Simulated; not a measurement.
# GeAg2Se4Ba, r2SCAN: a self-consistent calculation at fixed positions

Program: an electronic-structure code (development build), plane waves with its own PAW datasets. The cell is a known structure type with other elements put in, at an estimated volume. It was generated, and needn't be a real material.

## Input

Lengths are in Å, energies in eV and positions fractional. Keys for the starting density, mixing and convergence are left out.

```yaml
crystal:
  lattice:
    - [-3.532457, 3.532457, 4.147584]
    - [3.532457, -3.532457, 4.147584]
    - [3.532457, 3.532457, -4.147584]
  atoms:
    - { symbol: Ge, position: [0.5, 0.5, 0.0] }
    - { symbol: Ag, position: [0.75, 0.25, 0.5] }
    - { symbol: Ag, position: [0.25, 0.75, 0.5] }
    - { symbol: Se, position: [0.5323, 0.5323, 0.3766] }
    - { symbol: Se, position: [0.4677, 0.8443, 0.0] }
    - { symbol: Se, position: [0.1557, 0.1557, 0.6234] }
    - { symbol: Se, position: [0.8443, 0.4677, 0.0] }
    - { symbol: Ba, position: [0.0, 0.0, 0.0] }
kpoints:
  mp_grid: { grid: [4, 4, 4], shift: [0.5, 0.5, 0.5] }
magnetization:
  spin_polarized: false
scf:
  occupations: { method: fermi_dirac }
  lower_state_search: "off"
hamiltonian:
  pseudopotentials: { kind: paw }
  xc: r2scan
basis:
  ecutwfc: 500
```

## Result

- Free energy: -47394.3646 eV per cell, -5924.2956 eV per atom (its zero depends on the PAW datasets)
- Energy extrapolated to zero smearing: -47394.3645 eV per cell
- Valence electrons: 126
- k-points at the start of the run: 11
- Spin: not polarised

Electrons near each atom are the smooth valence density's integral over a sphere (radii in Å: Ge 1.40, Ag 1.40, Se 1.40, Ba 1.40). The spheres may overlap, only waves up to 11 Å⁻¹ are summed, and the values aren't ionic charges.

| Atom | Electrons |
|---|---|
| Ge 1 | 13.42 |
| Ag 2 | 18.02 |
| Ag 3 | 18.02 |
| Se 4 | 15.19 |
| Se 5 | 15.19 |
| Se 6 | 15.19 |
| Se 7 | 15.19 |
| Ba 8 | 7.31 |

Long-wave Fourier components of the smooth valence density, as the integral over the cell of the density times exp(-iG·r), in electrons:

| h k l | d, Å | Re | Im |
|---|---|---|---|
| 0 1 0 | 5.378 | -17.2 | 0.00 |
| 0 1 -1 | 5.378 | -17.2 | 0.00 |
| 1 0 0 | 5.378 | -17.2 | 0.00 |
| 1 0 -1 | 5.378 | -17.2 | 0.00 |
| 0 0 1 | 4.996 | -6.34 | 0.00 |
| 1 -1 0 | 4.996 | -6.34 | 0.00 |
| 1 1 -1 | 4.148 | -33.4 | 0.00 |
| 1 -1 1 | 3.533 | 8.54 | 0.00 |
| 1 -1 -1 | 3.533 | 8.54 | 0.00 |
| 0 2 -1 | 3.191 | 37.6 | 36.0 |
| 1 1 -2 | 3.191 | 37.6 | -36.0 |
| 2 0 -1 | 3.191 | 37.6 | 36.0 |
| 1 1 0 | 3.191 | 37.6 | -36.0 |
| 0 1 1 | 2.953 | 0.31 | 23.4 |

This state isn't known to be the ground state.
